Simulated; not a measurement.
# FeF6Rb2K, a composed functional: a self-consistent calculation at fixed positions

Program: an electronic-structure code (development build), plane waves with its own PAW datasets. The cell is strained, with displaced atoms. It was generated, and needn't be a real material.

## Input

Lengths are in Å, energies in eV and positions fractional. Keys for the starting density, mixing and convergence are left out.

```yaml
crystal:
  lattice:
    - [0.049629, 4.557967, 4.539028]
    - [4.5613, 0.049403, 4.539253]
    - [4.541256, 4.538149, 0.069447]
  atoms:
    - { symbol: Fe, position: [0.001559, 0.994656, 0.000509] }
    - { symbol: F, position: [0.781821, 0.222021, 0.21238] }
    - { symbol: F, position: [0.215451, 0.791682, 0.221943] }
    - { symbol: F, position: [0.214855, 0.787717, 0.775291] }
    - { symbol: F, position: [0.789023, 0.219745, 0.771387] }
    - { symbol: F, position: [0.206881, 0.221179, 0.786855] }
    - { symbol: F, position: [0.779243, 0.788046, 0.210828] }
    - { symbol: Rb, position: [0.253417, 0.256362, 0.24773] }
    - { symbol: Rb, position: [0.753106, 0.762293, 0.7408] }
    - { symbol: K, position: [0.500242, 0.500323, 0.49295] }
kpoints:
  mp_grid: { grid: [4, 4, 4], shift: [0.5, 0.5, 0.0] }
magnetization:
  spin_polarized: false
scf:
  occupations: { method: fermi_dirac }
  lower_state_search: "off"
hamiltonian:
  pseudopotentials: { kind: paw }
  xc: { exchange: { rpbe: 0.22, b88: 0.78 }, correlation: lyp }
basis:
  ecutwfc: 420
```

## Result

- Free energy: -17462.6386 eV per cell, -1746.2639 eV per atom (its zero depends on the PAW datasets)
- Energy extrapolated to zero smearing: -17462.5044 eV per cell
- Valence electrons: 85
- k-points at the start of the run: 32
- Spin: not polarised

Electrons near each atom are the smooth valence density's integral over a sphere (radii in Å: Fe 1.40, F 0.96, Rb 1.40, K 1.40). The spheres may overlap, only waves up to 11 Å⁻¹ are summed, and the values aren't ionic charges.

| Atom | Electrons |
|---|---|
| Fe 1 | 16.02 |
| F 2 | 6.67 |
| F 3 | 6.68 |
| F 4 | 6.67 |
| F 5 | 6.67 |
| F 6 | 6.68 |
| F 7 | 6.68 |
| Rb 8 | 7.43 |
| Rb 9 | 7.43 |
| K 10 | 7.90 |

Long-wave Fourier components of the smooth valence density, as its integral over the cell times exp(-iG·r), in electrons:

| h k l | d, Å | Re | Im |
|---|---|---|---|
| 1 1 1 | 5.282 | 14.0 | 0.03 |
| 0 1 0 | 5.205 | 15.3 | 0.17 |
| 1 0 0 | 5.205 | 15.4 | 0.00 |
| 0 0 1 | 5.175 | 14.1 | -0.19 |
| 0 1 1 | 4.526 | 21.5 | 0.39 |
| 1 0 1 | 4.523 | 21.5 | 1.13 |
| 1 1 0 | 4.504 | 21.8 | 0.18 |
| 1 2 1 | 3.217 | 16.3 | -0.62 |
| 2 1 1 | 3.216 | 16.5 | -0.14 |
| 1 1 2 | 3.209 | 16.0 | 0.41 |
| 1 -1 0 | 3.189 | 16.6 | 0.02 |
| 1 0 -1 | 3.168 | 16.5 | -1.29 |
| 0 1 -1 | 3.167 | 16.3 | -0.48 |
| 1 2 2 | 2.748 | 2.76 | -0.03 |

This state isn't known to be the ground state.
